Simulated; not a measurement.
# N7Ca3Be2, r2SCAN: a self-consistent calculation at fixed positions

Program: an electronic-structure code (development build), plane waves with its own PAW datasets. The cell is disordered. It was generated, and needn't be a real material.

## Input

Lengths are in Å, energies in eV and positions fractional. Keys for the starting density, mixing and convergence are left out.

```yaml
crystal:
  lattice:
    - [4.101979, -1.009257, 0.730933]
    - [1.074372, 6.19006, -1.311032]
    - [-0.78171, -0.580867, 5.43212]
  atoms:
    - { symbol: "N", position: [0.535782, 0.076422, 0.835188] }
    - { symbol: Ca, position: [0.172071, 0.782911, 0.912608] }
    - { symbol: Ca, position: [0.064823, 0.250411, 0.798437] }
    - { symbol: "N", position: [0.690081, 0.816837, 0.689487] }
    - { symbol: "N", position: [0.032758, 0.47767, 0.520657] }
    - { symbol: "N", position: [0.256012, 0.061304, 0.340877] }
    - { symbol: "N", position: [0.547802, 0.462493, 0.721869] }
    - { symbol: Be, position: [0.367659, 0.779607, 0.351613] }
    - { symbol: Be, position: [0.775832, 0.999907, 0.258094] }
    - { symbol: "N", position: [0.88106, 0.721003, 0.282553] }
    - { symbol: "N", position: [0.568957, 0.174344, 0.56817] }
    - { symbol: Ca, position: [0.569332, 0.371099, 0.251435] }
kpoints:
  mp_grid: { grid: [4, 3, 4], shift: [0.5, 0.0, 0.0] }
magnetization:
  spin_polarized: false
scf:
  occupations: { method: cold, width: 0.0419 }
  lower_state_search: "off"
hamiltonian:
  pseudopotentials: { kind: paw }
  xc: r2scan
basis:
  ecutwfc: 500
```

## Result

- Free energy: -8335.0004 eV per cell, -694.5834 eV per atom (its zero depends on the PAW datasets)
- Energy extrapolated to zero smearing: -8335.0002 eV per cell
- Valence electrons: 69
- k-points at the start of the run: 24
- Spin: not polarised

Electrons near each atom are the smooth valence density's integral over a sphere (radii in Å: N 1.02, Ca 1.40, Be 1.31). The spheres may overlap, only waves up to 11 Å⁻¹ are summed, and the values aren't ionic charges.

| Atom | Electrons |
|---|---|
| N 1 | 4.71 |
| Ca 2 | 8.67 |
| Ca 3 | 8.64 |
| N 4 | 4.49 |
| N 5 | 4.46 |
| N 6 | 4.71 |
| N 7 | 4.50 |
| Be 8 | 1.71 |
| Be 9 | 1.95 |
| N 10 | 4.58 |
| N 11 | 4.71 |
| Ca 12 | 8.67 |

Long-wave Fourier components of the smooth valence density, as its integral over the cell times exp(-iG·r), in electrons:

| h k l | d, Å | Re | Im |
|---|---|---|---|
| 0 1 0 | 6.043 | -0.06 | -5.58 |
| 0 0 1 | 5.215 | -3.71 | 8.04 |
| 0 1 -1 | 4.785 | 1.58 | 2.17 |
| 1 0 0 | 4.263 | -3.09 | -0.36 |
| 1 -1 0 | 3.638 | -1.73 | -11.5 |
| 0 1 1 | 3.437 | 5.09 | 7.29 |
| 1 1 0 | 3.348 | -1.38 | 3.28 |
| 1 0 1 | 3.343 | 4.43 | -3.55 |
| 1 -1 1 | 3.341 | -14.8 | -3.95 |
| 1 0 -1 | 3.260 | 0.32 | -6.70 |
| 0 2 -1 | 3.081 | -7.97 | 7.04 |
| 1 1 -1 | 3.046 | 5.32 | 2.57 |
| 0 2 0 | 3.022 | -7.82 | 4.02 |
| 0 1 -2 | 2.737 | 2.57 | -0.83 |

This state isn't known to be the ground state.
